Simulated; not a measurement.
# Ge4Os4Mg2, LDA: a self-consistent calculation at fixed positions

Program: an electronic-structure code (development build), plane waves with its own PAW datasets. The cell is a known structure type with other elements put in, at an estimated volume. It was generated, and needn't be a real material.

## Input

Lengths are in Å, energies in eV and positions fractional. Keys for the starting density, mixing and convergence are left out.

```yaml
crystal:
  lattice:
    - [6.561243, 0.0, 0.0]
    - [0.0, 6.561243, 0.0]
    - [0.0, 0.0, 3.867165]
  atoms:
    - { symbol: Ge, position: [0.38016, 0.88016, 0.0] }
    - { symbol: Ge, position: [0.11984, 0.38016, 0.0] }
    - { symbol: Ge, position: [0.61984, 0.11984, 0.0] }
    - { symbol: Ge, position: [0.88016, 0.61984, 0.0] }
    - { symbol: Os, position: [0.17852, 0.67852, 0.5] }
    - { symbol: Os, position: [0.32148, 0.17852, 0.5] }
    - { symbol: Os, position: [0.82148, 0.32148, 0.5] }
    - { symbol: Os, position: [0.67852, 0.82148, 0.5] }
    - { symbol: Mg, position: [0.0, 0.0, 0.0] }
    - { symbol: Mg, position: [0.5, 0.5, 0.0] }
kpoints:
  mp_grid: { grid: [3, 3, 5], shift: [0.0, 0.0, 0.5] }
magnetization:
  spin_polarized: false
scf:
  occupations: { method: fermi_dirac, width: 0.0116 }
  lower_state_search: "off"
hamiltonian:
  pseudopotentials: { kind: paw }
  xc: lda
basis:
  ecutwfc: 420
```

## Result

- Free energy: -65132.4083 eV per cell, -6513.2408 eV per atom (its zero depends on the PAW datasets)
- Energy extrapolated to zero smearing: -65132.4026 eV per cell
- Valence electrons: 140
- k-points at the start of the run: 9
- Spin: not polarised

Electrons near each atom are the smooth valence density's integral over a sphere (radii in Å: Ge 1.40, Os 1.40, Mg 1.40). The spheres may overlap, only waves up to 11 Å⁻¹ are summed, and the values aren't ionic charges.

| Atom | Electrons |
|---|---|
| Ge 1 | 13.39 |
| Ge 2 | 13.39 |
| Ge 3 | 13.39 |
| Ge 4 | 13.39 |
| Os 5 | 14.59 |
| Os 6 | 14.59 |
| Os 7 | 14.59 |
| Os 8 | 14.59 |
| Mg 9 | 9.18 |
| Mg 10 | 9.18 |

Long-wave Fourier components of the smooth valence density, as its integral over the cell times exp(-iG·r), in electrons:

| h k l | d, Å | Re | Im |
|---|---|---|---|
| 1 1 0 | 4.639 | -17.5 | 0.00 |
| 1 -1 0 | 4.639 | -17.5 | 0.00 |
| 0 0 1 | 3.867 | 14.5 | 0.00 |
| 0 2 0 | 3.281 | -7.38 | 0.00 |
| 2 0 0 | 3.281 | -7.38 | 0.00 |
| 1 1 1 | 2.971 | 0.32 | 0.00 |
| 1 1 -1 | 2.971 | 0.32 | 0.00 |
| 1 -1 1 | 2.971 | 0.32 | 0.00 |
| 1 -1 -1 | 2.971 | 0.32 | 0.00 |
| 1 2 0 | 2.934 | 0.96 | 0.00 |
| 1 -2 0 | 2.934 | -0.96 | 0.00 |
| 2 1 0 | 2.934 | -0.96 | 0.00 |
| 2 -1 0 | 2.934 | 0.96 | 0.00 |
| 0 2 1 | 2.502 | 33.3 | 0.00 |

This state isn't known to be the ground state.
